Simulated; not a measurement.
# Ag5Ba2LaS6, PBE: a self-consistent calculation at fixed positions

Program: an electronic-structure code (development build), plane waves with its own PAW datasets. The cell is strained, with displaced atoms. It was generated, and needn't be a real material.

## Input

Lengths are in Å, energies in eV and positions fractional. Keys for the starting density, mixing and convergence are left out.

```yaml
crystal:
  lattice:
    - [0.026352, 4.289285, -0.01434]
    - [6.872093, -2.101307, 0.005445]
    - [0.933642, 0.043747, -11.084057]
  atoms:
    - { symbol: Ag, position: [0.023379, 0.040151, 0.744455] }
    - { symbol: Ag, position: [0.983333, 0.96521, 0.256165] }
    - { symbol: Ag, position: [0.010325, 0.013533, 0.999135] }
    - { symbol: Ba, position: [0.24905, 0.500818, 0.291939] }
    - { symbol: Ba, position: [0.757958, 0.495486, 0.698341] }
    - { symbol: La, position: [0.500779, 0.994137, 0.503437] }
    - { symbol: S, position: [0.163682, 0.320767, 0.897687] }
    - { symbol: S, position: [0.844401, 0.698981, 0.102431] }
    - { symbol: S, position: [0.134944, 0.270143, 0.546461] }
    - { symbol: S, position: [0.875609, 0.729463, 0.450643] }
    - { symbol: Ag, position: [0.366781, 0.710652, 0.96866] }
    - { symbol: Ag, position: [0.632976, 0.299561, 0.033199] }
    - { symbol: S, position: [0.407653, 0.827271, 0.74313] }
    - { symbol: S, position: [0.579192, 0.177127, 0.255145] }
kpoints:
  mp_grid: { grid: [5, 3, 2], shift: [0.5, 0.0, 0.0] }
magnetization:
  spin_polarized: false
scf:
  occupations: { method: fermi_dirac }
  lower_state_search: "off"
hamiltonian:
  pseudopotentials: { kind: paw }
  xc: pbe
basis:
  ecutwfc: 420
```

## Result

- Free energy: -61529.2502 eV per cell, -4394.9464 eV per atom (its zero depends on the PAW datasets)
- Energy extrapolated to zero smearing: -61529.2500 eV per cell
- Valence electrons: 162
- k-points at the start of the run: 16
- Spin: not polarised

Electrons near each atom are the smooth valence density's integral over a sphere (radii in Å: Ag 1.40, Ba 1.40, La 1.40, S 1.32). The spheres may overlap, only waves up to 11 Å⁻¹ are summed, and the values aren't ionic charges.

| Atom | Electrons |
|---|---|
| Ag 1 | 18.07 |
| Ag 2 | 18.09 |
| Ag 3 | 18.23 |
| Ba 4 | 7.37 |
| Ba 5 | 7.37 |
| La 6 | 8.20 |
| S 7 | 5.41 |
| S 8 | 5.40 |
| S 9 | 5.37 |
| S 10 | 5.38 |
| Ag 11 | 18.01 |
| Ag 12 | 18.02 |
| S 13 | 5.38 |
| S 14 | 5.37 |

Long-wave Fourier components of the smooth valence density, as the integral over the cell of the density times exp(-iG·r), in electrons:

| h k l | d, Å | Re | Im |
|---|---|---|---|
| 0 0 1 | 11.084 | 35.5 | -0.16 |
| 0 1 0 | 6.861 | 34.2 | -1.43 |
| 0 1 1 | 6.066 | 1.83 | -0.85 |
| 0 1 -1 | 5.625 | -0.33 | -1.47 |
| 0 0 2 | 5.542 | 11.4 | -1.05 |
| 0 1 2 | 4.500 | -21.0 | 0.49 |
| 0 1 -2 | 4.144 | -3.24 | -0.57 |
| 1 0 0 | 4.107 | 21.9 | -2.17 |
| 1 -1 0 | 4.080 | 25.4 | -0.46 |
| 1 0 1 | 3.892 | 6.12 | -0.99 |
| 1 -1 -1 | 3.852 | 11.3 | 0.91 |
| 1 0 -1 | 3.812 | -9.49 | -1.32 |
| 1 -1 1 | 3.806 | -4.84 | -0.59 |
| 0 0 3 | 3.695 | 36.7 | 0.73 |

This state isn't known to be the ground state.
